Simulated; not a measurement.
# Tl4Pb2Hf2S8, a composed functional: a self-consistent calculation at fixed positions

Program: an electronic-structure code (development build), plane waves with its own PAW datasets. The cell is a slab in vacuum. It was generated, and needn't be a real material.

## Input

Lengths are in Å, energies in eV and positions fractional. Keys for the starting density, mixing and convergence are left out.

```yaml
crystal:
  lattice:
    - [8.74882, 0.0, 0.0]
    - [-1.708625, 10.370188, 0.0]
    - [0.0, 0.0, 20.80585354]
  atoms:
    - { symbol: Tl, position: [0.456607, 0.537979, 0.44797011] }
    - { symbol: Tl, position: [0.277497, 0.808641, 0.54048691] }
    - { symbol: Tl, position: [0.362715, 0.172483, 0.48706416] }
    - { symbol: Tl, position: [0.204519, 0.444224, 0.58048614] }
    - { symbol: Pb, position: [0.936627, 0.547435, 0.44730154] }
    - { symbol: Pb, position: [0.875366, 0.17191, 0.49521798] }
    - { symbol: Hf, position: [0.79726, 0.818264, 0.53255956] }
    - { symbol: Hf, position: [0.717072, 0.43026, 0.59146113] }
    - { symbol: S, position: [0.989524, 0.957852, 0.50173076] }
    - { symbol: S, position: [0.527963, 0.651539, 0.57588139] }
    - { symbol: S, position: [0.749202, 0.750974, 0.40853888] }
    - { symbol: S, position: [0.942696, 0.635248, 0.57769391] }
    - { symbol: S, position: [0.151483, 0.339657, 0.44002684] }
    - { symbol: S, position: [0.574825, 0.984158, 0.50261568] }
    - { symbol: S, position: [0.667723, 0.340412, 0.47316526] }
    - { symbol: S, position: [0.224533, 0.729938, 0.41960141] }
kpoints:
  mp_grid: { grid: [2, 2, 1], shift: [0.0, 0.0, 0.0] }
magnetization:
  spin_polarized: false
scf:
  occupations: { method: gaussian, width: 0.063 }
  lower_state_search: "off"
hamiltonian:
  pseudopotentials: { kind: paw }
  xc: { exchange: rpw86, correlation: pbe }
efield:
  axis: 3
  dipole_correction: true
basis:
  ecutwfc: 420
```

## Result

- Free energy: -109006.5109 eV per cell, -6812.9069 eV per atom (its zero depends on the PAW datasets)
- Energy extrapolated to zero smearing: -109006.4888 eV per cell
- Valence electrons: 180
- k-points at the start of the run: 4
- Spin: not polarised

Electrons near each atom are the smooth valence density's integral over a sphere (radii in Å: Tl 1.40, Pb 1.40, Hf 1.40, S 1.32). The spheres may overlap, only waves up to 11 Å⁻¹ are summed, and the values aren't ionic charges.

| Atom | Electrons |
|---|---|
| Tl 1 | 11.14 |
| Tl 2 | 11.19 |
| Tl 3 | 11.15 |
| Tl 4 | 11.12 |
| Pb 5 | 11.84 |
| Pb 6 | 11.88 |
| Hf 7 | 24.01 |
| Hf 8 | 23.57 |
| S 9 | 5.59 |
| S 10 | 5.16 |
| S 11 | 5.07 |
| S 12 | 5.28 |
| S 13 | 5.11 |
| S 14 | 5.12 |
| S 15 | 5.25 |
| S 16 | 5.08 |

Long-wave Fourier components of the smooth valence density, as its integral over the cell times exp(-iG·r), in electrons:

| h k l | d, Å | Re | Im |
|---|---|---|---|
| 0 0 1 | 20.806 | -166 | 14.8 |
| 0 0 2 | 10.403 | 127 | -24.3 |
| 0 1 0 | 10.370 | -34.1 | 16.6 |
| 0 1 1 | 9.281 | 27.0 | -23.6 |
| 0 1 -1 | 9.281 | 26.3 | -6.81 |
| 1 0 0 | 8.632 | 6.59 | 31.7 |
| 1 0 1 | 7.973 | -17.5 | -30.0 |
| 1 0 -1 | 7.973 | 4.42 | -27.5 |
| 0 1 2 | 7.344 | -5.54 | 23.0 |
| 0 1 -2 | 7.344 | -9.06 | -0.39 |
| 1 -1 0 | 7.238 | 11.0 | -11.0 |
| 0 0 3 | 6.935 | -78.2 | 25.8 |
| 1 -1 1 | 6.837 | -3.87 | 7.80 |
| 1 -1 -1 | 6.837 | -18.2 | 9.56 |

This state isn't known to be the ground state.
